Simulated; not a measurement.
# PdLa, r2SCAN: a self-consistent calculation at fixed positions

Program: an electronic-structure code (development build), plane waves with its own PAW datasets. The cell is a known structure type with other elements put in, at an estimated volume. It was generated, and needn't be a real material.

## Input

Lengths are in Å, energies in eV and positions fractional. Keys for the starting density, mixing and convergence are left out.

```yaml
crystal:
  lattice:
    - [3.597786, 0.0, 0.0]
    - [0.0, 3.597786, 0.0]
    - [0.0, 0.0, 3.597786]
  atoms:
    - { symbol: Pd, position: [0.0, 0.0, 0.0] }
    - { symbol: La, position: [0.5, 0.5, 0.5] }
kpoints:
  mp_grid: { grid: [5, 5, 5], shift: [0.0, 0.0, 0.0] }
magnetization:
  spin_polarized: false
scf:
  occupations: { method: tetrahedron }
  lower_state_search: "off"
hamiltonian:
  pseudopotentials: { kind: paw }
  xc: r2scan
basis:
  ecutwfc: 500
```

## Result

- Free energy: -13251.8894 eV per cell, -6625.9447 eV per atom (its zero depends on the PAW datasets)
- Valence electrons: 29
- k-points at the start of the run: 10
- Spin: not polarised

Electrons near each atom are the smooth valence density's integral over a sphere (radii in Å: Pd 1.40, La 1.40). The spheres may overlap, only waves up to 11 Å⁻¹ are summed, and the values aren't ionic charges.

| Atom | Electrons |
|---|---|
| Pd 1 | 17.38 |
| La 2 | 8.26 |

Long-wave Fourier components of the smooth valence density, as the integral over the cell of the density times exp(-iG·r), in electrons:

| h k l | d, Å | Re | Im |
|---|---|---|---|
| 0 0 1 | 3.598 | 8.08 | 0.00 |
| 0 1 0 | 3.598 | 8.08 | 0.00 |
| 1 0 0 | 3.598 | 8.08 | 0.00 |
| 0 1 1 | 2.544 | 12.9 | 0.00 |
| 0 1 -1 | 2.544 | 12.9 | 0.00 |
| 1 0 1 | 2.544 | 12.9 | 0.00 |
| 1 0 -1 | 2.544 | 12.9 | 0.00 |
| 1 1 0 | 2.544 | 12.9 | 0.00 |
| 1 -1 0 | 2.544 | 12.9 | 0.00 |
| 1 1 1 | 2.077 | 6.04 | 0.00 |
| 1 1 -1 | 2.077 | 6.04 | 0.00 |
| 1 -1 1 | 2.077 | 6.04 | 0.00 |
| 1 -1 -1 | 2.077 | 6.04 | 0.00 |
| 0 0 2 | 1.799 | 6.96 | 0.00 |

This state isn't known to be the ground state.
